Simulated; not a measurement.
# Se8Lu4Hg2, a composed functional: a self-consistent calculation at fixed positions

Program: an electronic-structure code (development build), plane waves with its own PAW datasets. The cell is a known structure type with other elements put in, at an estimated volume, with no exact symmetry. It was generated, and needn't be a real material.

## Input

Lengths are in Å, energies in eV and positions fractional. Keys for the starting density, mixing and convergence are left out.

```yaml
crystal:
  lattice:
    - [0.00824184, 5.82322007, 5.81404802]
    - [5.79440565, 0.00946511, 5.81282475]
    - [5.7996028, 5.82719395, 0.00426795]
  atoms:
    - { symbol: Se, position: [0.346403, 0.368961, 0.401358] }
    - { symbol: Se, position: [0.407212, 0.912011, 0.879606] }
    - { symbol: Se, position: [0.388908, 0.425967, 0.850055] }
    - { symbol: Se, position: [0.92727, 0.353974, 0.869951] }
    - { symbol: Se, position: [0.878049, 0.371591, 0.375358] }
    - { symbol: Se, position: [0.903125, 0.860409, 0.843269] }
    - { symbol: Se, position: [0.403634, 0.862208, 0.317036] }
    - { symbol: Se, position: [0.873666, 0.861982, 0.406359] }
    - { symbol: Lu, position: [0.622276, 0.601738, 0.625544] }
    - { symbol: Lu, position: [0.131206, 0.602526, 0.593145] }
    - { symbol: Lu, position: [0.617974, 0.649932, 0.100812] }
    - { symbol: Lu, position: [0.658299, 0.11561, 0.618699] }
    - { symbol: Hg, position: [0.00568, 0.969891, 0.01618] }
    - { symbol: Hg, position: [0.275936, 0.247591, 0.202933] }
kpoints:
  mp_grid: { grid: [3, 3, 3], shift: [0.0, 0.0, 0.0] }
magnetization:
  spin_polarized: false
scf:
  occupations: { method: fermi_dirac, width: 0.0112 }
  lower_state_search: "off"
hamiltonian:
  pseudopotentials: { kind: paw }
  xc:
    exchange: { pbe: { weight: 1.0, kappa: 1.147, mu: 0.1206 } }
    correlation: pbesol
basis:
  ecutwfc: 420
```

## Result

- Free energy: -129176.5263 eV per cell, -9226.8947 eV per atom (its zero depends on the PAW datasets)
- Energy extrapolated to zero smearing: -129176.5263 eV per cell
- Valence electrons: 268
- k-points at the start of the run: 14
- Spin: not polarised

Electrons near each atom are the smooth valence density's integral over a sphere (radii in Å: Se 1.40, Lu 1.40, Hg 1.40). The spheres may overlap, only waves up to 11 Å⁻¹ are summed, and the values aren't ionic charges.

| Atom | Electrons |
|---|---|
| Se 1 | 15.13 |
| Se 2 | 15.15 |
| Se 3 | 15.30 |
| Se 4 | 15.06 |
| Se 5 | 15.07 |
| Se 6 | 15.08 |
| Se 7 | 15.16 |
| Se 8 | 15.17 |
| Lu 9 | 22.86 |
| Lu 10 | 23.00 |
| Lu 11 | 22.94 |
| Lu 12 | 22.85 |
| Hg 13 | 18.58 |
| Hg 14 | 18.66 |

Long-wave Fourier components of the smooth valence density, as its integral over the cell times exp(-iG·r), in electrons:

| h k l | d, Å | Re | Im |
|---|---|---|---|
| 1 1 1 | 6.715 | -23.9 | -21.6 |
| 0 0 1 | 6.709 | -13.3 | 16.0 |
| 1 0 0 | 6.702 | -12.7 | 12.7 |
| 0 1 0 | 6.701 | -16.1 | 17.6 |
| 1 0 1 | 5.821 | -15.5 | -5.12 |
| 1 1 0 | 5.811 | -5.60 | 5.28 |
| 0 1 1 | 5.793 | 14.9 | -1.65 |
| 2 1 1 | 4.114 | 31.0 | -17.8 |
| 1 1 2 | 4.111 | 24.3 | 9.40 |
| 0 1 -1 | 4.111 | 31.7 | 11.3 |
| 1 2 1 | 4.104 | 24.7 | -15.7 |
| 1 0 -1 | 4.102 | 25.2 | -12.0 |
| 1 -1 0 | 4.101 | 30.9 | 13.8 |
| 2 1 2 | 3.511 | 61.7 | -24.2 |

This state isn't known to be the ground state.
